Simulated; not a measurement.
# AlS8Ta4, a composed functional: a self-consistent calculation at fixed positions

Program: an electronic-structure code (development build), plane waves with its own PAW datasets. The cell is a known structure type with other elements put in, at an estimated volume. It was generated, and needn't be a real material.

## Input

Lengths are in Å, energies in eV and positions fractional. Keys for the starting density, mixing and convergence are left out.

```yaml
crystal:
  lattice:
    - [0.0, 4.943338, 4.943338]
    - [4.943338, 0.0, 4.943338]
    - [4.943338, 4.943338, 0.0]
  atoms:
    - { symbol: Al, position: [0.0, 0.0, 0.0] }
    - { symbol: S, position: [0.6345, 0.6345, 0.6345] }
    - { symbol: S, position: [0.0965, 0.6345, 0.6345] }
    - { symbol: S, position: [0.6345, 0.6345, 0.0965] }
    - { symbol: S, position: [0.6345, 0.0965, 0.6345] }
    - { symbol: S, position: [0.1337, 0.1337, 0.1337] }
    - { symbol: S, position: [0.5989, 0.1337, 0.1337] }
    - { symbol: S, position: [0.1337, 0.1337, 0.5989] }
    - { symbol: S, position: [0.1337, 0.5989, 0.1337] }
    - { symbol: Ta, position: [0.3972, 0.3972, 0.3972] }
    - { symbol: Ta, position: [0.8084, 0.3972, 0.3972] }
    - { symbol: Ta, position: [0.3972, 0.3972, 0.8084] }
    - { symbol: Ta, position: [0.3972, 0.8084, 0.3972] }
kpoints:
  mp_grid: { grid: [3, 3, 3], shift: [0.0, 0.0, 0.0] }
magnetization:
  spin_polarized: false
scf:
  occupations: { method: fermi_dirac }
  lower_state_search: "off"
hamiltonian:
  pseudopotentials: { kind: paw }
  xc: { exchange: b88, correlation: vwn5 }
basis:
  ecutwfc: 420
```

## Result

- Free energy: -48162.2112 eV per cell, -3704.7855 eV per atom (its zero depends on the PAW datasets)
- Energy extrapolated to zero smearing: -48162.1247 eV per cell
- Valence electrons: 103
- k-points at the start of the run: 4
- Spin: not polarised

Electrons near each atom are the smooth valence density's integral over a sphere (radii in Å: Al 1.40, S 1.32, Ta 1.40). The spheres may overlap, only waves up to 11 Å⁻¹ are summed, and the values aren't ionic charges.

| Atom | Electrons |
|---|---|
| Al 1 | 2.37 |
| S 2 | 5.66 |
| S 3 | 5.66 |
| S 4 | 5.66 |
| S 5 | 5.66 |
| S 6 | 5.56 |
| S 7 | 5.56 |
| S 8 | 5.56 |
| S 9 | 5.56 |
| Ta 10 | 11.46 |
| Ta 11 | 11.46 |
| Ta 12 | 11.46 |
| Ta 13 | 11.46 |

Long-wave Fourier components of the smooth valence density, as its integral over the cell times exp(-iG·r), in electrons:

| h k l | d, Å | Re | Im |
|---|---|---|---|
| 0 0 1 | 5.708 | -19.5 | -8.97 |
| 0 1 0 | 5.708 | -19.5 | -8.97 |
| 1 0 0 | 5.708 | -19.5 | -8.97 |
| 1 1 1 | 5.708 | -19.5 | 8.97 |
| 0 1 1 | 4.943 | 8.45 | 0.00 |
| 1 0 1 | 4.943 | 8.45 | 0.00 |
| 1 1 0 | 4.943 | 8.45 | 0.00 |
| 0 1 -1 | 3.495 | 3.44 | 0.00 |
| 1 0 -1 | 3.495 | 3.44 | 0.00 |
| 1 1 2 | 3.495 | 3.44 | 0.00 |
| 1 2 1 | 3.495 | 3.44 | 0.00 |
| 1 -1 0 | 3.495 | 3.44 | 0.00 |
| 2 1 1 | 3.495 | 3.44 | 0.00 |
| 0 1 2 | 2.981 | 6.30 | -8.91 |

This state isn't known to be the ground state.
